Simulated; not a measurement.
# Cu2S4, r2SCAN0: a self-consistent calculation at fixed positions

Program: an electronic-structure code (development build), plane waves with its own PAW datasets. The cell is a known structure type with other elements put in, at an estimated volume. It was generated, and needn't be a real material.

## Input

Lengths are in Å, energies in eV and positions fractional. Keys for the starting density, mixing and convergence are left out.

```yaml
crystal:
  lattice:
    - [4.70156978, 0.0, 0.0]
    - [0.0, 5.80721343, 0.0]
    - [0.0, 0.0, 3.5132606]
  atoms:
    - { symbol: Cu, position: [0.0, 0.0, 0.0], spin: 1.0 }
    - { symbol: Cu, position: [0.5, 0.5, 0.5], spin: 1.0 }
    - { symbol: S, position: [0.184, 0.385, 0.0] }
    - { symbol: S, position: [0.816, 0.615, 0.0] }
    - { symbol: S, position: [0.684, 0.115, 0.5] }
    - { symbol: S, position: [0.316, 0.885, 0.5] }
kpoints:
  mp_grid: { grid: [2, 2, 3], shift: [0, 0, 0] }
magnetization:
  spin_polarized: true
scf:
  occupations: { method: fermi_dirac }
hamiltonian:
  pseudopotentials: { kind: paw }
  xc: r2scan0
basis:
  ecutwfc: 500
```

## Result

The hybrid ran on the mesh above. Its free energy and density were then corrected to a 4×3×5 mesh, by adding the change that an r2SCAN run showed between the two meshes.

- Free energy: -16880.5641 eV per cell, -2813.4274 eV per atom (its zero depends on the PAW datasets)
- Valence electrons: 62
- k-points at the start of the run: 8
- Spin: collinear
- Total spin moment of the cell: about 0.2 μB

Electrons near each atom are the smooth valence density's integral over a sphere (radii in Å: Cu 1.40, S 1.32). The spheres may overlap, only waves up to 11 Å⁻¹ are summed, and the values aren't ionic charges. The spin moments are the program's own, from other spheres that don't overlap.

| Atom | Electrons | Spin moment, μB |
|---|---|---|
| Cu 1 | 18.79 | 0.04 |
| Cu 2 | 18.79 | 0.04 |
| S 3 | 5.36 | 0.01 |
| S 4 | 5.36 | 0.01 |
| S 5 | 5.36 | 0.01 |
| S 6 | 5.36 | 0.01 |

Long-wave Fourier components of the smooth valence density, as the integral over the cell of the density times exp(-iG·r), in electrons:

| h k l | d, Å | Re | Im |
|---|---|---|---|
| 1 1 0 | 3.654 | 27.5 | 0.00 |
| 1 -1 0 | 3.654 | 27.5 | 0.00 |
| 0 1 1 | 3.006 | 21.6 | 0.00 |
| 0 1 -1 | 3.006 | 21.6 | 0.00 |
| 0 2 0 | 2.904 | 30.0 | 0.00 |
| 1 0 1 | 2.814 | 32.0 | 0.00 |
| 1 0 -1 | 2.814 | 32.0 | 0.00 |
| 1 1 1 | 2.533 | -4.22 | 0.00 |
| 1 1 -1 | 2.533 | -4.22 | 0.00 |
| 1 -1 1 | 2.533 | 4.22 | 0.00 |
| 1 -1 -1 | 2.533 | 4.22 | 0.00 |
| 1 2 0 | 2.470 | 6.25 | 0.00 |
| 1 -2 0 | 2.470 | -6.25 | 0.00 |
| 2 0 0 | 2.351 | 21.4 | 0.00 |

This state isn't known to be the ground state. The atoms' spin moments are those before the correction to the finer mesh.
